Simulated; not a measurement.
# LuZn5, a composed functional: a self-consistent calculation at fixed positions

Program: an electronic-structure code (development build), plane waves with its own PAW datasets. The cell is a known structure type with other elements put in, then strained and with its atoms displaced. It was generated, and needn't be a real material.

## Input

Lengths are in Å, energies in eV and positions fractional. Keys for the starting density, mixing and convergence are left out.

```yaml
crystal:
  lattice:
    - [2.656801, 4.844627, 0.096373]
    - [-2.768949, 4.909375, 0.093936]
    - [0.001908, 0.086034, 4.159132]
  atoms:
    - { symbol: Lu, position: [0.976479, 0.001424, 0.976742] }
    - { symbol: Zn, position: [0.496683, 0.498088, 0.467578] }
    - { symbol: Zn, position: [0.571349, 0.963947, 0.528341] }
    - { symbol: Zn, position: [0.972095, 0.532858, 0.506281] }
    - { symbol: Zn, position: [0.302072, 0.339121, 0.018444] }
    - { symbol: Zn, position: [0.636977, 0.663776, 0.001208] }
kpoints:
  mp_grid: { grid: [2, 2, 3], shift: [0, 0, 0] }
magnetization:
  spin_polarized: false
scf:
  occupations: { method: cold, width: 0.0654 }
hamiltonian:
  pseudopotentials: { kind: paw }
  xc:
    exchange: pbe
    correlation: pbe
    exx: [{ coeff: 0.208, omega: 0.958 }, { coeff: 0.047 }]
basis:
  ecutwfc: 420
```

## Result

The hybrid ran on the mesh above. Its free energy and density were then corrected to a 4×4×4 mesh, by adding the change that a PBE run showed between the two meshes.

- Free energy: -31326.3609 eV per cell, -5221.0601 eV per atom (its zero depends on the PAW datasets)
- Valence electrons: 85
- k-points at the start of the run: 8
- Spin: not polarised

Electrons near each atom are the smooth valence density's integral over a sphere (radii in Å: Lu 1.40, Zn 1.40). The spheres may overlap, only waves up to 11 Å⁻¹ are summed, and the values aren't ionic charges.

| Atom | Electrons |
|---|---|
| Lu 1 | 22.68 |
| Zn 2 | 11.28 |
| Zn 3 | 11.39 |
| Zn 4 | 11.44 |
| Zn 5 | 11.29 |
| Zn 6 | 11.43 |

Long-wave Fourier components of the smooth valence density, as its integral over the cell times exp(-iG·r), in electrons:

| h k l | d, Å | Re | Im |
|---|---|---|---|
| 1 1 0 | 4.873 | 1.08 | 4.07 |
| 0 1 0 | 4.788 | -0.07 | 4.21 |
| 1 0 0 | 4.693 | 1.33 | 7.17 |
| 0 0 1 | 4.157 | 10.2 | 1.83 |
| 1 1 1 | 3.227 | 17.8 | -2.04 |
| 0 1 1 | 3.168 | 15.8 | 2.45 |
| 1 0 1 | 3.144 | 14.3 | -0.48 |
| 0 1 -1 | 3.111 | 18.0 | -9.62 |
| 1 1 -1 | 3.102 | 17.3 | -1.16 |
| 1 0 -1 | 3.080 | 18.2 | -7.61 |
| 1 2 0 | 2.816 | 23.9 | 2.62 |
| 2 1 0 | 2.759 | 20.8 | 3.90 |
| 1 -1 0 | 2.712 | 25.8 | 7.79 |
| 2 2 0 | 2.437 | 28.3 | -1.92 |

This state isn't known to be the ground state.
